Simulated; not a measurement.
# CaMgC2O6, a composed functional: a self-consistent calculation at fixed positions

Program: an electronic-structure code (development build), plane waves with its own PAW datasets. The cell matches entry 9001008 of the Crystallography Open Database, at 1.005 times its volume per atom.

## Input

Lengths are in Å, energies in eV and positions fractional. Keys for the starting density, mixing and convergence are left out.

```yaml
crystal:
  lattice:
    - [2.40756116, 1.39000358, 5.34312395]
    - [-2.40756116, 1.39000358, 5.34312395]
    - [0.0, -2.78001717, 5.34312395]
  atoms:
    - { symbol: Ca, position: [0.0, 0.0, 0.0] }
    - { symbol: Mg, position: [0.5, 0.5, 0.5] }
    - { symbol: C, position: [0.24293, 0.24293, 0.24293] }
    - { symbol: C, position: [0.75707, 0.75707, 0.75707] }
    - { symbol: O, position: [0.49182, 0.96052, 0.27942] }
    - { symbol: O, position: [0.27942, 0.49182, 0.96052] }
    - { symbol: O, position: [0.96052, 0.27942, 0.49182] }
    - { symbol: O, position: [0.50818, 0.03948, 0.72058] }
    - { symbol: O, position: [0.72058, 0.50818, 0.03948] }
    - { symbol: O, position: [0.03948, 0.72058, 0.50818] }
kpoints:
  mp_grid: { grid: [5, 5, 5], shift: [0.5, 0.5, 0.5] }
magnetization:
  spin_polarized: false
scf:
  occupations: { method: fermi_dirac }
  lower_state_search: "off"
hamiltonian:
  pseudopotentials: { kind: paw }
  xc:
    exchange: { pbe: { weight: 1.0, kappa: 0.991, mu: 0.104 } }
    correlation: pbe
basis:
  ecutwfc: 420
```

## Result

- Free energy: -7536.9924 eV per cell, -753.6992 eV per atom (its zero depends on the PAW datasets)
- Energy extrapolated to zero smearing: -7536.9924 eV per cell
- Valence electrons: 64
- k-points at the start of the run: 23
- Spin: not polarised

Electrons near each atom are the smooth valence density's integral over a sphere (radii in Å: Ca 1.40, Mg 1.40, C 1.06, O 0.95). The spheres may overlap, only waves up to 11 Å⁻¹ are summed, and the values aren't ionic charges.

| Atom | Electrons |
|---|---|
| Ca 1 | 8.51 |
| Mg 2 | 9.55 |
| C 3 | 5.95 |
| C 4 | 5.95 |
| O 5 | 5.97 |
| O 6 | 5.97 |
| O 7 | 5.97 |
| O 8 | 5.97 |
| O 9 | 5.97 |
| O 10 | 5.97 |

Long-wave Fourier components of the smooth valence density, as its integral over the cell times exp(-iG·r), in electrons:

| h k l | d, Å | Re | Im |
|---|---|---|---|
| 1 1 1 | 5.343 | -5.34 | 0.00 |
| 0 0 1 | 4.036 | -2.98 | 0.00 |
| 0 1 0 | 4.036 | -2.98 | 0.00 |
| 1 0 0 | 4.036 | -2.98 | 0.00 |
| 1 1 0 | 3.699 | 1.85 | 0.00 |
| 0 1 1 | 3.699 | 1.85 | 0.00 |
| 1 0 1 | 3.699 | 1.85 | 0.00 |
| 1 1 2 | 2.889 | 23.2 | 0.00 |
| 1 2 1 | 2.889 | 23.2 | 0.00 |
| 2 1 1 | 2.889 | 23.2 | 0.00 |
| 2 2 2 | 2.672 | -15.8 | 0.00 |
| 1 2 2 | 2.542 | 2.01 | 0.00 |
| 2 2 1 | 2.542 | 2.01 | 0.00 |
| 2 1 2 | 2.542 | 2.01 | 0.00 |

This state isn't known to be the ground state.
